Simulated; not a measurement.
# Ga2Y2Au2, PBE with spin-orbit coupling: a self-consistent calculation at fixed positions

Program: an electronic-structure code (development build), plane waves with its own PAW datasets. The cell is a known structure type with other elements put in, at an estimated volume. It was generated, and needn't be a real material.

## Input

Lengths are in Å, energies in eV and positions fractional. Keys for the starting density, mixing and convergence are left out.

```yaml
crystal:
  lattice:
    - [4.386283, 0.0, 0.0]
    - [-2.193141, 3.798635, 0.0]
    - [0.0, 0.0, 7.718957]
  atoms:
    - { symbol: Ga, position: [0.3333, 0.6667, 0.775] }
    - { symbol: Ga, position: [0.6666, 0.3333, 0.275] }
    - { symbol: "Y", position: [0.0, 0.0, 0.0] }
    - { symbol: "Y", position: [0.0, 0.0, 0.5] }
    - { symbol: Au, position: [0.3333, 0.6667, 0.234] }
    - { symbol: Au, position: [0.6666, 0.3333, 0.734] }
kpoints:
  mp_grid: { grid: [5, 5, 3], shift: [0.0, 0.0, 0.0] }
magnetization:
  noncollinear: true
  spin_orbit: true
scf:
  occupations: { method: fermi_dirac, width: 0.0324 }
hamiltonian:
  pseudopotentials: { kind: paw_fr }
  xc: pbe
basis:
  ecutwfc: 420
```

## Result

- Free energy: -41643.4000 eV per cell, -6940.5667 eV per atom (its zero depends on the PAW datasets)
- Energy extrapolated to zero smearing: -41643.3905 eV per cell
- Valence electrons: 86
- k-points at the start of the run: 24
- Spin: spinor wavefunctions, with every site's spin moment under 0.01 μB

Electrons near each atom are the smooth valence density's integral over a sphere (radii in Å: Ga 1.40, Y 1.40, Au 1.40). The spheres may overlap, only waves up to 11 Å⁻¹ are summed, and the values aren't ionic charges.

| Atom | Electrons |
|---|---|
| Ga 1 | 12.25 |
| Ga 2 | 12.25 |
| Y 3 | 8.81 |
| Y 4 | 8.81 |
| Au 5 | 18.02 |
| Au 6 | 18.02 |

Long-wave Fourier components of the smooth valence density, as its integral over the cell times exp(-iG·r), in electrons:

| h k l | d, Å | Re | Im |
|---|---|---|---|
| 0 0 2 | 3.860 | -33.6 | 0.76 |
| 0 1 0 | 3.799 | -10.9 | 0.00 |
| 1 -1 0 | 3.799 | -11.0 | -0.01 |
| 1 0 0 | 3.799 | -11.0 | -0.01 |
| 0 1 1 | 3.408 | 5.73 | 4.92 |
| 0 1 -1 | 3.408 | -5.73 | 4.92 |
| 1 -1 1 | 3.408 | 5.73 | 4.92 |
| 1 -1 -1 | 3.408 | -5.73 | 4.92 |
| 1 0 1 | 3.408 | -5.73 | -4.92 |
| 1 0 -1 | 3.408 | 5.73 | -4.92 |
| 0 1 2 | 2.707 | 27.6 | -0.56 |
| 0 1 -2 | 2.707 | 27.6 | 0.56 |
| 1 0 2 | 2.707 | 27.6 | -0.55 |
| 1 0 -2 | 2.707 | 27.6 | 0.56 |

This state isn't known to be the ground state.
